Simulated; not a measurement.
# SnSe4Cu2Mg, r2SCAN: a self-consistent calculation at fixed positions

Program: an electronic-structure code (development build), plane waves with its own PAW datasets. The cell is a known structure type with other elements put in, then strained and with its atoms displaced. It was generated, and needn't be a real material.

## Input

Lengths are in Å, energies in eV and positions fractional. Keys for the starting density, mixing and convergence are left out.

```yaml
crystal:
  lattice:
    - [-0.022378, 5.53274, 0.017957]
    - [5.443265, -0.022378, -0.015081]
    - [2.725474, 2.737285, -5.515156]
  atoms:
    - { symbol: Sn, position: [0.481513, 0.514249, 0.977995] }
    - { symbol: Se, position: [0.601389, 0.648957, 0.288838] }
    - { symbol: Se, position: [0.341392, 0.927331, 0.769477] }
    - { symbol: Se, position: [0.101878, 0.103417, 0.256423] }
    - { symbol: Se, position: [0.885763, 0.342153, 0.777979] }
    - { symbol: Cu, position: [0.730073, 0.250968, 0.523423] }
    - { symbol: Cu, position: [0.272988, 0.75381, 0.474718] }
    - { symbol: Mg, position: [0.006938, 0.010934, 0.981334] }
kpoints:
  mp_grid: { grid: [4, 4, 3], shift: [0.0, 0.0, 0.0] }
magnetization:
  spin_polarized: false
scf:
  occupations: { method: cold, width: 0.0948 }
  lower_state_search: "off"
hamiltonian:
  pseudopotentials: { kind: paw }
  xc: r2scan
basis:
  ecutwfc: 500
```

## Result

- Free energy: -43140.4482 eV per cell, -5392.5560 eV per atom (its zero depends on the PAW datasets)
- Energy extrapolated to zero smearing: -43140.4496 eV per cell
- Valence electrons: 126
- k-points at the start of the run: 26
- Spin: not polarised

Electrons near each atom are the smooth valence density's integral over a sphere (radii in Å: Sn 1.40, Se 1.40, Cu 1.40, Mg 1.40). The spheres may overlap, only waves up to 11 Å⁻¹ are summed, and the values aren't ionic charges.

| Atom | Electrons |
|---|---|
| Sn 1 | 12.29 |
| Se 2 | 15.57 |
| Se 3 | 15.49 |
| Se 4 | 15.29 |
| Se 5 | 15.38 |
| Cu 6 | 18.69 |
| Cu 7 | 19.05 |
| Mg 8 | 10.25 |

Long-wave Fourier components of the smooth valence density, as its integral over the cell times exp(-iG·r), in electrons:

| h k l | d, Å | Re | Im |
|---|---|---|---|
| 0 0 1 | 5.516 | -14.1 | 2.40 |
| 1 0 0 | 4.958 | -4.16 | -4.10 |
| 1 0 1 | 4.933 | 2.65 | -1.08 |
| 0 1 1 | 4.892 | 11.9 | -1.92 |
| 0 1 0 | 4.871 | 5.45 | -2.32 |
| 1 -1 0 | 3.896 | -12.9 | 2.79 |
| 1 1 1 | 3.864 | -14.3 | -1.16 |
| 1 -1 -1 | 3.195 | 32.2 | 41.3 |
| 1 -1 1 | 3.170 | 45.0 | -39.0 |
| 1 1 0 | 3.166 | 48.6 | -46.0 |
| 1 1 2 | 3.164 | 54.3 | 45.7 |
| 1 0 -1 | 3.072 | 8.00 | -4.34 |
| 0 1 2 | 3.055 | -18.2 | 0.36 |
| 1 0 2 | 3.054 | -1.23 | -0.87 |

This state isn't known to be the ground state.
